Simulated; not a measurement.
# Tb2Rh2, PBE: a self-consistent calculation at fixed positions

Program: an electronic-structure code (development build), plane waves with its own PAW datasets. The cell matches entry 2310184 of the Crystallography Open Database, at 1.034 times its volume per atom.

## Input

Lengths are in Å, energies in eV and positions fractional. Keys for the starting density, mixing and convergence are left out.

```yaml
crystal:
  lattice:
    - [3.45493295, 3.45493295, 0.0]
    - [3.45493295, -3.45493295, 0.0]
    - [0.0, 0.0, 3.45493295]
  atoms:
    - { symbol: Tb, position: [0.0, 0.5, 0.5] }
    - { symbol: Tb, position: [0.5, 0.0, 0.5] }
    - { symbol: Rh, position: [0.0, 0.0, 0.0] }
    - { symbol: Rh, position: [0.5, 0.5, 0.0] }
kpoints:
  mp_grid: { grid: [4, 4, 5], shift: [0.5, 0.5, 0.0] }
magnetization:
  spin_polarized: true
scf:
  occupations: { method: gaussian, width: 0.025 }
hamiltonian:
  pseudopotentials: { kind: paw }
  xc: pbe
basis:
  ecutwfc: 420
```

## Result

- Free energy: -32696.3545 eV per cell, -8174.0886 eV per atom (its zero depends on the PAW datasets)
- Energy extrapolated to zero smearing: -32696.3539 eV per cell
- Valence electrons: 72
- k-points at the start of the run: 40 (the crystal's symmetry wasn't imposed)
- Spin: collinear
- Total spin moment of the cell: about 11.8 μB

Electrons near each atom are the smooth valence density's integral over a sphere (radii in Å: Tb 1.40, Rh 1.40). The spheres may overlap, only waves up to 11 Å⁻¹ are summed, and the values aren't ionic charges. The spin moments are the program's own, from other spheres that don't overlap.

| Atom | Electrons | Spin moment, μB |
|---|---|---|
| Tb 1 | 16.84 | 5.90 |
| Tb 2 | 16.84 | 5.90 |
| Rh 3 | 16.20 | -0.04 |
| Rh 4 | 16.20 | -0.04 |

Long-wave Fourier components of the smooth valence density, as its integral over the cell times exp(-iG·r), in electrons:

| h k l | d, Å | Re | Im |
|---|---|---|---|
| 0 0 1 | 3.455 | -1.55 | 0.00 |
| 1 1 0 | 3.455 | -1.55 | 0.00 |
| 1 -1 0 | 3.455 | -1.55 | 0.00 |
| 0 2 0 | 2.443 | 36.6 | 0.00 |
| 1 1 1 | 2.443 | 36.6 | 0.00 |
| 1 1 -1 | 2.443 | 36.6 | 0.00 |
| 1 -1 1 | 2.443 | 36.6 | 0.00 |
| 1 -1 -1 | 2.443 | 36.6 | 0.00 |
| 2 0 0 | 2.443 | 36.6 | 0.00 |
| 0 2 1 | 1.995 | -2.05 | 0.00 |
| 0 2 -1 | 1.995 | -2.08 | 0.00 |
| 2 0 1 | 1.995 | -2.04 | 0.00 |
| 2 0 -1 | 1.995 | -2.04 | 0.00 |
| 0 0 2 | 1.728 | 22.4 | 0.00 |

This state isn't known to be the ground state. An open f shell has many self-consistent states, and a run often ends in a higher one.
